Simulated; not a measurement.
# Bi4S3, a composed functional: a self-consistent calculation at fixed positions

Program: an electronic-structure code (development build), plane waves with its own PAW datasets. The cell is strained, with displaced atoms. It was generated, and needn't be a real material.

## Input

Lengths are in Å, energies in eV and positions fractional. Keys for the starting density, mixing and convergence are left out.

```yaml
crystal:
  lattice:
    - [2.040262, 3.481981, -0.009328]
    - [-2.016304, 3.468149, -0.086284]
    - [0.234257, -2.490474, 12.697287]
  atoms:
    - { symbol: Bi, position: [0.164317, 0.109277, 0.426257] }
    - { symbol: Bi, position: [0.852287, 0.869603, 0.572484] }
    - { symbol: Bi, position: [0.258632, 0.335825, 0.84767] }
    - { symbol: Bi, position: [0.695209, 0.710399, 0.140156] }
    - { symbol: S, position: [0.984966, 0.982682, 0.002197] }
    - { symbol: S, position: [0.433213, 0.439259, 0.265961] }
    - { symbol: S, position: [0.589593, 0.568608, 0.734526] }
kpoints:
  mp_grid: { grid: [5, 5, 2], shift: [0.5, 0.0, 0.5] }
magnetization:
  spin_polarized: false
scf:
  occupations: { method: fermi_dirac, width: 0.1086 }
  lower_state_search: "off"
hamiltonian:
  pseudopotentials: { kind: paw }
  xc:
    exchange: { pbe: { weight: 1.0, kappa: 0.526, mu: 0.1797 } }
    correlation: lda
basis:
  ecutwfc: 420
```

## Result

- Free energy: -52384.3485 eV per cell, -7483.4784 eV per atom (its zero depends on the PAW datasets)
- Energy extrapolated to zero smearing: -52384.3185 eV per cell
- Valence electrons: 78
- k-points at the start of the run: 25
- Spin: not polarised

Electrons near each atom are the smooth valence density's integral over a sphere (radii in Å: Bi 1.40, S 1.32). The spheres may overlap, only waves up to 11 Å⁻¹ are summed, and the values aren't ionic charges.

| Atom | Electrons |
|---|---|
| Bi 1 | 12.91 |
| Bi 2 | 12.93 |
| Bi 3 | 12.73 |
| Bi 4 | 12.69 |
| S 5 | 5.30 |
| S 6 | 5.29 |
| S 7 | 5.32 |

Long-wave Fourier components of the smooth valence density, as its integral over the cell times exp(-iG·r), in electrons:

| h k l | d, Å | Re | Im |
|---|---|---|---|
| 0 0 1 | 12.655 | -3.80 | 0.47 |
| 0 0 2 | 6.327 | 4.06 | -0.50 |
| 0 0 3 | 4.218 | -16.9 | -2.38 |
| 1 0 0 | 3.505 | 4.13 | -0.32 |
| 1 1 -1 | 3.468 | 7.26 | 1.38 |
| 0 1 -1 | 3.462 | -17.0 | 3.07 |
| 0 1 0 | 3.461 | 3.69 | 2.37 |
| 1 0 -1 | 3.443 | -11.6 | -1.48 |
| 1 1 0 | 3.401 | -10.5 | 0.24 |
| 1 0 1 | 3.316 | -3.22 | 3.21 |
| 1 1 -2 | 3.292 | -2.18 | -0.11 |
| 0 1 -2 | 3.229 | -6.85 | 3.14 |
| 0 1 1 | 3.227 | -6.71 | -1.69 |
| 1 0 -2 | 3.166 | -12.8 | -0.63 |

This state isn't known to be the ground state.
